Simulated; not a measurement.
# Pt4Cd4Sr4, r2SCAN: a self-consistent calculation at fixed positions

Program: an electronic-structure code (development build), plane waves with its own PAW datasets. The cell is disordered. It was generated, and needn't be a real material.

## Input

Lengths are in Å, energies in eV and positions fractional. Keys for the starting density, mixing and convergence are left out.

```yaml
crystal:
  lattice:
    - [6.872908, -0.944677, 0.416699]
    - [0.423929, 6.986726, 0.511262]
    - [0.145679, 0.275649, 6.887592]
  atoms:
    - { symbol: Pt, position: [0.698603, 0.72501, 0.088925] }
    - { symbol: Pt, position: [0.225649, 0.072987, 0.398008] }
    - { symbol: Pt, position: [0.494252, 0.336063, 0.188555] }
    - { symbol: Pt, position: [0.932057, 0.107577, 0.151893] }
    - { symbol: Cd, position: [0.61262, 0.966229, 0.416555] }
    - { symbol: Cd, position: [0.043834, 0.762941, 0.839552] }
    - { symbol: Cd, position: [0.804161, 0.409344, 0.902596] }
    - { symbol: Cd, position: [0.128696, 0.262261, 0.718974] }
    - { symbol: Sr, position: [0.830091, 0.438242, 0.438693] }
    - { symbol: Sr, position: [0.48145, 0.051795, 0.877278] }
    - { symbol: Sr, position: [0.257762, 0.687705, 0.227409] }
    - { symbol: Sr, position: [0.451306, 0.602013, 0.71666] }
kpoints:
  mp_grid: { grid: [3, 3, 3], shift: [0.5, 0.0, 0.0] }
magnetization:
  spin_polarized: false
scf:
  occupations: { method: fermi_dirac }
  lower_state_search: "off"
hamiltonian:
  pseudopotentials: { kind: paw }
  xc: r2scan
basis:
  ecutwfc: 500
```

## Result

- Free energy: -97442.5700 eV per cell, -8120.2142 eV per atom (its zero depends on the PAW datasets)
- Energy extrapolated to zero smearing: -97442.4741 eV per cell
- Valence electrons: 192
- k-points at the start of the run: 14
- Spin: not polarised

Electrons near each atom are the smooth valence density's integral over a sphere (radii in Å: Pt 1.40, Cd 1.40, Sr 1.40). The spheres may overlap, only waves up to 11 Å⁻¹ are summed, and the values aren't ionic charges.

| Atom | Electrons |
|---|---|
| Pt 1 | 16.90 |
| Pt 2 | 16.83 |
| Pt 3 | 16.90 |
| Pt 4 | 16.78 |
| Cd 5 | 18.76 |
| Cd 6 | 18.73 |
| Cd 7 | 18.90 |
| Cd 8 | 18.78 |
| Sr 9 | 8.05 |
| Sr 10 | 8.05 |
| Sr 11 | 8.07 |
| Sr 12 | 8.07 |

Long-wave Fourier components of the smooth valence density, as its integral over the cell times exp(-iG·r), in electrons:

| h k l | d, Å | Re | Im |
|---|---|---|---|
| 0 1 0 | 6.950 | 9.51 | -14.6 |
| 1 0 0 | 6.908 | 5.83 | 12.0 |
| 0 0 1 | 6.825 | 19.5 | -9.45 |
| 0 1 1 | 5.191 | -26.1 | -11.5 |
| 1 -1 0 | 5.109 | 8.41 | -8.65 |
| 1 0 1 | 5.074 | 25.5 | 50.8 |
| 1 1 0 | 4.713 | -8.67 | -20.2 |
| 1 0 -1 | 4.663 | -1.57 | -3.07 |
| 0 1 -1 | 4.602 | -19.0 | 31.1 |
| 1 1 1 | 4.157 | 27.7 | -4.80 |
| 1 -1 -1 | 4.142 | -0.68 | -3.32 |
| 1 -1 1 | 4.041 | 10.3 | -26.3 |
| 1 1 -1 | 3.649 | 11.2 | 14.7 |
| 0 2 0 | 3.475 | -11.1 | 1.27 |

This state isn't known to be the ground state.
